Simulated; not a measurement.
# Ru4Si4Sm2, r2SCAN: a self-consistent calculation at fixed positions

Program: an electronic-structure code (development build), plane waves with its own PAW datasets. The cell is disordered. It was generated, and needn't be a real material.

## Input

Lengths are in Å, energies in eV and positions fractional. Keys for the starting density, mixing and convergence are left out.

```yaml
crystal:
  lattice:
    - [5.571656, 0.81991, 0.785206]
    - [-0.147844, 5.875003, 0.461635]
    - [-0.802178, 0.025969, 5.650282]
  atoms:
    - { symbol: Ru, position: [0.689778, 0.655148, 0.797885] }
    - { symbol: Ru, position: [0.796526, 0.406803, 0.38353] }
    - { symbol: Ru, position: [0.655831, 0.210232, 0.884833] }
    - { symbol: Ru, position: [0.063818, 0.934015, 0.870896] }
    - { symbol: Si, position: [0.113044, 0.226399, 0.13994] }
    - { symbol: Si, position: [0.768968, 0.812169, 0.164928] }
    - { symbol: Si, position: [0.008431, 0.873535, 0.455031] }
    - { symbol: Si, position: [0.258623, 0.684858, 0.204711] }
    - { symbol: Sm, position: [0.19159, 0.467729, 0.713863] }
    - { symbol: Sm, position: [0.451329, 0.024491, 0.466324] }
kpoints:
  mp_grid: { grid: [3, 3, 3], shift: [0.5, 0.0, 0.0] }
magnetization:
  spin_polarized: false
scf:
  occupations: { method: fermi_dirac }
  lower_state_search: standard
hamiltonian:
  pseudopotentials: { kind: paw }
  xc: r2scan
basis:
  ecutwfc: 500
```

## Result

- Free energy: -42622.2204 eV per cell, -4262.2220 eV per atom (its zero depends on the PAW datasets)
- Energy extrapolated to zero smearing: -42621.9513 eV per cell
- Valence electrons: 112
- k-points at the start of the run: 14
- Spin: not polarised

Electrons near each atom are the smooth valence density's integral over a sphere (radii in Å: Ru 1.40, Si 1.40, Sm 1.40). The spheres may overlap, only waves up to 11 Å⁻¹ are summed, and the values aren't ionic charges.

| Atom | Electrons |
|---|---|
| Ru 1 | 15.02 |
| Ru 2 | 14.92 |
| Ru 3 | 14.90 |
| Ru 4 | 15.30 |
| Si 5 | 3.42 |
| Si 6 | 3.72 |
| Si 7 | 3.77 |
| Si 8 | 3.33 |
| Sm 9 | 13.85 |
| Sm 10 | 13.91 |

Long-wave Fourier components of the smooth valence density, as its integral over the cell times exp(-iG·r), in electrons:

| h k l | d, Å | Re | Im |
|---|---|---|---|
| 0 1 0 | 5.823 | -0.72 | -4.19 |
| 0 0 1 | 5.686 | -0.76 | 25.0 |
| 1 0 0 | 5.638 | 1.24 | 14.0 |
| 1 1 0 | 4.343 | 0.31 | -3.42 |
| 0 1 1 | 4.256 | 0.31 | 0.16 |
| 1 0 -1 | 4.027 | 5.26 | 2.95 |
| 1 0 1 | 3.980 | 9.09 | 5.51 |
| 0 1 -1 | 3.903 | 11.7 | 6.43 |
| 1 -1 0 | 3.810 | -9.21 | -15.4 |
| 1 1 1 | 3.548 | 5.83 | 11.5 |
| 1 1 -1 | 3.363 | 28.8 | 7.72 |
| 1 -1 -1 | 3.264 | 18.4 | -12.7 |
| 1 -1 1 | 3.075 | 11.5 | 12.4 |
| 0 2 0 | 2.912 | 11.7 | 3.88 |

This state isn't known to be the ground state.
